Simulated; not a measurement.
# Al5, PBE: a self-consistent calculation at fixed positions

Program: an electronic-structure code (development build), plane waves with its own PAW datasets. The cell is a slab in vacuum. It was generated, and needn't be a real material.

## Input

Lengths are in Å, energies in eV and positions fractional. Keys for the starting density, mixing and convergence are left out.

```yaml
crystal:
  lattice:
    - [2.88669, 0.0, 0.0]
    - [-0.06137, -4.056659, 0.0]
    - [0.0, 0.0, 19.852433]
  atoms:
    - { symbol: Al, position: [0.260133, 0.235007, 0.035054] }
    - { symbol: Al, position: [0.721338, 0.751861, 0.107954] }
    - { symbol: Al, position: [0.261636, 0.206046, 0.187687] }
    - { symbol: Al, position: [0.734337, 0.692202, 0.258315] }
    - { symbol: Al, position: [0.244269, 0.186224, 0.331521] }
kpoints:
  mp_grid: { grid: [6, 5, 1], shift: [0.5, 0.0, 0.0] }
magnetization:
  spin_polarized: false
scf:
  occupations: { method: fermi_dirac }
  lower_state_search: "off"
hamiltonian:
  pseudopotentials: { kind: paw }
  xc: pbe
basis:
  ecutwfc: 420
```

## Result

- Free energy: -2685.8301 eV per cell, -537.1660 eV per atom (its zero depends on the PAW datasets)
- Energy extrapolated to zero smearing: -2685.7732 eV per cell
- Valence electrons: 15
- k-points at the start of the run: 15
- Spin: not polarised

Electrons near each atom are the smooth valence density's integral over a sphere (radii in Å: Al 1.40). The spheres may overlap, only waves up to 11 Å⁻¹ are summed, and the values aren't ionic charges.

| Atom | Electrons |
|---|---|
| Al 1 | 1.86 |
| Al 2 | 2.01 |
| Al 3 | 2.07 |
| Al 4 | 2.05 |
| Al 5 | 1.87 |

Long-wave Fourier components of the smooth valence density, as its integral over the cell times exp(-iG·r), in electrons:

| h k l | d, Å | Re | Im |
|---|---|---|---|
| 0 0 1 | 19.852 | 4.61 | -10.5 |
| 0 0 2 | 9.926 | -2.88 | -2.99 |
| 0 0 3 | 6.617 | 1.19 | -0.19 |
| 0 0 4 | 4.963 | 0.42 | -2.12 |
| 0 1 0 | 4.057 | 0.49 | -1.07 |
| 0 1 1 | 3.974 | -0.33 | -0.48 |
| 0 1 -1 | 3.974 | 0.45 | 0.14 |
| 0 0 5 | 3.970 | -0.53 | -0.52 |
| 0 1 2 | 3.755 | 0.57 | -0.40 |
| 0 1 -2 | 3.755 | -0.50 | -0.44 |
| 0 1 3 | 3.458 | -0.07 | -1.13 |
| 0 1 -3 | 3.458 | 0.30 | -0.66 |
| 0 0 6 | 3.309 | 0.26 | -0.36 |
| 0 1 4 | 3.141 | -0.38 | -0.20 |

This state isn't known to be the ground state.
